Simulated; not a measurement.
# Se2, PBE: a self-consistent calculation at fixed positions

Program: an electronic-structure code (development build), plane waves with its own PAW datasets. The system is an isolated atom, molecule or cluster in a periodic box.

## Input

Lengths are in Å, energies in eV and positions fractional. Keys for the starting density, mixing and convergence are left out.

```yaml
crystal:
  lattice:
    - [11.341223, 0.0, 0.0]
    - [0.0, 12.655555, 0.0]
    - [0.0, 0.0, 8.383956]
  atoms:
    - { symbol: Se, position: [0.021505, 0.229527, 0.432521] }
    - { symbol: Se, position: [0.137014, 0.068465, 0.439207] }
kpoints:
  mp_grid: { grid: [1, 1, 1], shift: [0.0, 0.0, 0.0] }
magnetization:
  spin_polarized: false
scf:
  occupations: { method: gaussian, width: 0.1953 }
  lower_state_search: "off"
hamiltonian:
  pseudopotentials: { kind: paw }
  xc: pbe
basis:
  ecutwfc: 420
```

## Result

- Free energy: -10936.2781 eV per cell, -5468.1390 eV per atom (its zero depends on the PAW datasets)
- Energy extrapolated to zero smearing: -10936.1679 eV per cell
- Valence electrons: 32
- k-points at the start of the run: 1
- Spin: not polarised

Electrons near each atom are the smooth valence density's integral over a sphere (radii in Å: Se 1.40). The spheres may overlap, only waves up to 11 Å⁻¹ are summed, and the values aren't ionic charges.

| Atom | Electrons |
|---|---|
| Se 1 | 14.65 |
| Se 2 | 14.65 |

Long-wave Fourier components of the smooth valence density, as its integral over the cell times exp(-iG·r), in electrons:

| h k l | d, Å | Re | Im |
|---|---|---|---|
| 0 1 0 | 12.656 | 16.2 | -22.0 |
| 1 0 0 | 11.341 | 25.4 | -13.8 |
| 1 1 0 | 8.446 | 4.06 | -29.5 |
| 1 -1 0 | 8.446 | 17.7 | 8.30 |
| 0 0 1 | 8.384 | -27.6 | -11.8 |
| 0 1 1 | 6.989 | -22.4 | 13.2 |
| 0 1 -1 | 6.989 | -5.83 | 24.7 |
| 1 0 1 | 6.742 | -26.9 | 2.56 |
| 1 0 -1 | 6.742 | -17.0 | 21.5 |
| 0 2 0 | 6.328 | -4.57 | -14.7 |
| 1 1 1 | 5.950 | -14.5 | 24.2 |
| 1 1 -1 | 5.950 | 7.37 | 27.0 |
| 1 -1 1 | 5.950 | -12.0 | -13.4 |
| 1 -1 -1 | 5.950 | -18.9 | -0.67 |

This state isn't known to be the ground state.
